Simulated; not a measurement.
# Pb2O7N2F2, a composed functional: a self-consistent calculation at fixed positions

Program: an electronic-structure code (development build), plane waves with its own PAW datasets. The cell matches entry 7120415 of the Crystallography Open Database, at 1.007 times its volume per atom.

## Input

Lengths are in Å, energies in eV and positions fractional. Keys for the starting density, mixing and convergence are left out.

```yaml
crystal:
  lattice:
    - [-5.181178, 0.0, 0.0]
    - [0.0, 0.0, 4.918229]
    - [0.0, 7.544105, 2.459115]
  atoms:
    - { symbol: Pb, position: [0.0, 0.11948, 0.75804] }
    - { symbol: Pb, position: [0.0, 0.87752, 0.24196] }
    - { symbol: O, position: [0.5, 0.2883, 0.7654] }
    - { symbol: O, position: [0.5, 0.0537, 0.2346] }
    - { symbol: O, position: [0.2881, 0.6774, 0.6252] }
    - { symbol: O, position: [0.7119, 0.3026, 0.3748] }
    - { symbol: O, position: [0.7119, 0.6774, 0.6252] }
    - { symbol: O, position: [0.2881, 0.3026, 0.3748] }
    - { symbol: "N", position: [0.5, 0.5503, 0.6754] }
    - { symbol: "N", position: [0.5, 0.2257, 0.3246] }
    - { symbol: F, position: [0.746, 0.768, 0.0] }
    - { symbol: F, position: [0.254, 0.768, 0.0] }
    - { symbol: O, position: [0.0, 0.282, 0.0] }
kpoints:
  mp_grid: { grid: [4, 4, 3], shift: [0.5, 0.5, 0.0] }
magnetization:
  spin_polarized: false
scf:
  occupations: { method: fermi_dirac }
  lower_state_search: "off"
hamiltonian:
  pseudopotentials: { kind: paw }
  xc: { exchange: r2scan, correlation: pbe }
basis:
  ecutwfc: 500
```

## Result

- Free energy: -30191.2510 eV per cell, -2322.4039 eV per atom (its zero depends on the PAW datasets)
- Energy extrapolated to zero smearing: -30191.0564 eV per cell
- Valence electrons: 94
- k-points at the start of the run: 12
- Spin: not polarised

Electrons near each atom are the smooth valence density's integral over a sphere (radii in Å: Pb 1.40, O 0.95, N 1.02, F 0.96). The spheres may overlap, only waves up to 11 Å⁻¹ are summed, and the values aren't ionic charges.

| Atom | Electrons |
|---|---|
| Pb 1 | 11.69 |
| Pb 2 | 11.69 |
| O 3 | 5.95 |
| O 4 | 5.95 |
| O 5 | 5.95 |
| O 6 | 5.95 |
| O 7 | 5.95 |
| O 8 | 5.95 |
| N 9 | 6.59 |
| N 10 | 6.59 |
| F 11 | 6.60 |
| F 12 | 6.60 |
| O 13 | 5.37 |

Long-wave Fourier components of the smooth valence density, as its integral over the cell times exp(-iG·r), in electrons:

| h k l | d, Å | Re | Im |
|---|---|---|---|
| 0 0 1 | 7.544 | 1.55 | 0.00 |
| 1 0 0 | 5.181 | 2.59 | 0.00 |
| 0 1 0 | 4.676 | 7.72 | -2.37 |
| 0 1 1 | 4.676 | 7.72 | -2.37 |
| 1 0 1 | 4.271 | 11.6 | 0.00 |
| 1 0 -1 | 4.271 | 11.6 | 0.00 |
| 0 0 2 | 3.772 | -14.4 | 0.00 |
| 0 1 2 | 3.516 | 9.13 | 17.3 |
| 0 1 -1 | 3.516 | 9.13 | 17.3 |
| 1 1 0 | 3.471 | 12.1 | 3.64 |
| 1 -1 0 | 3.471 | 12.1 | -3.64 |
| 1 1 1 | 3.471 | 12.1 | 3.64 |
| 1 -1 -1 | 3.471 | 12.1 | -3.64 |
| 1 0 2 | 3.050 | 1.19 | 0.00 |

This state isn't known to be the ground state.
